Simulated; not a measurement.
# V5Sr2O9, PBE: a self-consistent calculation at fixed positions

Program: an electronic-structure code (development build), plane waves with its own PAW datasets. The cell is a known structure type with other elements put in, at an estimated volume. It was generated, and needn't be a real material.

## Input

Lengths are in Å, energies in eV and positions fractional. Keys for the starting density, mixing and convergence are left out.

```yaml
crystal:
  lattice:
    - [4.063684, 0.0, 0.0]
    - [0.0, 4.063684, 0.0]
    - [0.0, 0.0, 11.81663]
  atoms:
    - { symbol: V, position: [0.0, 0.5, 0.5], spin: 2.0 }
    - { symbol: V, position: [0.5, 0.0, 0.5], spin: 2.0 }
    - { symbol: V, position: [0.5, 0.5, 0.328], spin: 2.0 }
    - { symbol: V, position: [0.5, 0.5, 0.672], spin: 2.0 }
    - { symbol: V, position: [0.5, 0.5, 0.0], spin: 2.0 }
    - { symbol: Sr, position: [0.0, 0.0, 0.1694], spin: 0.0 }
    - { symbol: Sr, position: [0.0, 0.0, 0.8306], spin: 0.0 }
    - { symbol: O, position: [0.5, 0.0, 0.0], spin: 0.0 }
    - { symbol: O, position: [0.0, 0.5, 0.0], spin: 0.0 }
    - { symbol: O, position: [0.5, 0.5, 0.165], spin: 0.0 }
    - { symbol: O, position: [0.5, 0.5, 0.835], spin: 0.0 }
    - { symbol: O, position: [0.5, 0.0, 0.329], spin: 0.0 }
    - { symbol: O, position: [0.0, 0.5, 0.329], spin: 0.0 }
    - { symbol: O, position: [0.5, 0.0, 0.671], spin: 0.0 }
    - { symbol: O, position: [0.0, 0.5, 0.671], spin: 0.0 }
    - { symbol: O, position: [0.0, 0.0, 0.5], spin: 0.0 }
kpoints:
  mp_grid: { grid: [5, 5, 2], shift: [0.5, 0.5, 0.0] }
magnetization:
  spin_polarized: true
scf:
  occupations: { method: methfessel_paxton, width: 0.0154 }
hamiltonian:
  pseudopotentials: { kind: paw }
  xc: pbe
basis:
  ecutwfc: 420
```

## Result

- Free energy: -26773.8132 eV per cell, -1673.3633 eV per atom (its zero depends on the PAW datasets)
- Energy extrapolated to zero smearing: -26773.8132 eV per cell
- Valence electrons: 139
- k-points at the start of the run: 12
- Spin: collinear
- Total spin moment of the cell: about 1.2 μB

Electrons near each atom are the smooth valence density's integral over a sphere (radii in Å: V 1.40, Sr 1.40, O 0.95). The spheres may overlap, only waves up to 11 Å⁻¹ are summed, and the values aren't ionic charges. The spin moments are the program's own, from other spheres that don't overlap.

| Atom | Electrons | Spin moment, μB |
|---|---|---|
| V 1 | 12.57 | -0.14 |
| V 2 | 12.57 | -0.14 |
| V 3 | 12.71 | 0.67 |
| V 4 | 12.71 | 0.67 |
| V 5 | 12.77 | -0.24 |
| Sr 6 | 7.99 | 0.00 |
| Sr 7 | 7.99 | 0.00 |
| O 8 | 5.63 | 0.02 |
| O 9 | 5.63 | 0.02 |
| O 10 | 5.68 | 0.01 |
| O 11 | 5.68 | 0.01 |
| O 12 | 5.68 | -0.01 |
| O 13 | 5.68 | -0.01 |
| O 14 | 5.68 | -0.01 |
| O 15 | 5.68 | -0.01 |
| O 16 | 5.71 | 0.01 |

Long-wave Fourier components of the smooth valence density, as its integral over the cell times exp(-iG·r), in electrons:

| h k l | d, Å | Re | Im |
|---|---|---|---|
| 0 0 1 | 11.817 | -14.6 | 0.00 |
| 0 0 2 | 5.908 | 12.3 | 0.00 |
| 0 1 0 | 4.064 | -22.4 | 0.00 |
| 1 0 0 | 4.064 | -22.4 | 0.00 |
| 0 0 3 | 3.939 | 12.5 | 0.00 |
| 0 1 1 | 3.843 | -4.72 | 0.00 |
| 0 1 -1 | 3.843 | -4.72 | 0.00 |
| 1 0 1 | 3.843 | -4.72 | 0.00 |
| 1 0 -1 | 3.843 | -4.72 | 0.00 |
| 0 1 2 | 3.348 | 4.64 | 0.00 |
| 0 1 -2 | 3.348 | 4.64 | 0.00 |
| 1 0 2 | 3.348 | 4.64 | 0.00 |
| 1 0 -2 | 3.348 | 4.64 | 0.00 |
| 0 0 4 | 2.954 | 15.8 | 0.00 |

This state isn't known to be the ground state.
